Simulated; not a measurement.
# WSr2O6Co, r2SCAN +U: a self-consistent calculation at fixed positions

Program: an electronic-structure code (development build), plane waves with its own PAW datasets. The cell is strained, with displaced atoms. It was generated, and needn't be a real material.

## Input

Lengths are in Å, energies in eV and positions fractional. Keys for the starting density, mixing and convergence are left out.

```yaml
crystal:
  lattice:
    - [-0.002552, 3.888561, 3.894721]
    - [3.890257, -0.003486, 3.895655]
    - [3.890849, 3.890087, -0.004078]
  atoms:
    - { symbol: W, position: [0.98577, 0.985561, 0.021905], spin: 1.0 }
    - { symbol: Sr, position: [0.27261, 0.214808, 0.254781], spin: 0.0 }
    - { symbol: Sr, position: [0.709938, 0.764898, 0.753353], spin: 0.0 }
    - { symbol: O, position: [0.790471, 0.245866, 0.229509], spin: 0.0 }
    - { symbol: O, position: [0.280495, 0.744134, 0.23835], spin: 0.0 }
    - { symbol: O, position: [0.266174, 0.707986, 0.810657], spin: 0.0 }
    - { symbol: O, position: [0.72957, 0.272572, 0.767861], spin: 0.0 }
    - { symbol: O, position: [0.253651, 0.223648, 0.753199], spin: 0.0 }
    - { symbol: O, position: [0.77434, 0.754294, 0.219661], spin: 0.0 }
    - { symbol: Co, position: [0.513049, 0.492903, 0.48941], spin: 3.0 }
kpoints:
  mp_grid: { grid: [4, 4, 4], shift: [0.5, 0.5, 0.0] }
magnetization:
  spin_polarized: true
  magnetic_field: 16.51
scf:
  occupations: { method: fermi_dirac, width: 0.0527 }
hamiltonian:
  pseudopotentials: { kind: paw }
  xc: r2scan
  hubbard:
    projectors: all-electron-ortho-atomic
    sites:
      - { species: Co, l: d, u_eff: 1.55 }
      - { species: W, l: d, u_eff: 2.23 }
basis:
  ecutwfc: 500
```

## Result

- Free energy: -26056.5889 eV per cell, -2605.6589 eV per atom (its zero depends on the PAW datasets)
- Energy extrapolated to zero smearing: -26056.5889 eV per cell
- Valence electrons: 87
- k-points at the start of the run: 32
- Spin: collinear
- Total spin moment of the cell: about 3.0 μB

Electrons near each atom are the smooth valence density's integral over a sphere (radii in Å: W 1.40, Sr 1.40, O 0.95, Co 1.39). The spheres may overlap, only waves up to 11 Å⁻¹ are summed, and the values aren't ionic charges. The spin moments are the program's own, from other spheres that don't overlap.

| Atom | Electrons | Spin moment, μB |
|---|---|---|
| W 1 | 13.88 | 0.02 |
| Sr 2 | 8.07 | 0.00 |
| Sr 3 | 8.11 | 0.00 |
| O 4 | 5.87 | 0.04 |
| O 5 | 5.82 | 0.06 |
| O 6 | 5.82 | 0.04 |
| O 7 | 5.79 | 0.05 |
| O 8 | 5.80 | 0.05 |
| O 9 | 5.96 | 0.03 |
| Co 10 | 17.12 | 2.49 |

Long-wave Fourier components of the smooth valence density, as the integral over the cell of the density times exp(-iG·r), in electrons:

| h k l | d, Å | Re | Im |
|---|---|---|---|
| 0 0 1 | 4.498 | 0.16 | -2.42 |
| 0 1 0 | 4.497 | -3.70 | 0.27 |
| 1 0 0 | 4.496 | -7.43 | 1.60 |
| 1 1 1 | 4.492 | -2.51 | -0.12 |
| 1 1 0 | 3.897 | 20.9 | -1.36 |
| 0 1 1 | 3.892 | 21.0 | 1.32 |
| 1 0 1 | 3.891 | 20.7 | -3.55 |
| 0 1 -1 | 2.755 | 17.1 | 4.51 |
| 1 0 -1 | 2.755 | 18.0 | 2.13 |
| 1 2 1 | 2.753 | 17.9 | 0.67 |
| 1 -1 0 | 2.752 | 18.0 | -0.36 |
| 2 1 1 | 2.752 | 17.4 | -0.08 |
| 1 1 2 | 2.751 | 18.8 | 5.78 |
| 1 1 -1 | 2.351 | -3.58 | 3.25 |

This state isn't known to be the ground state.
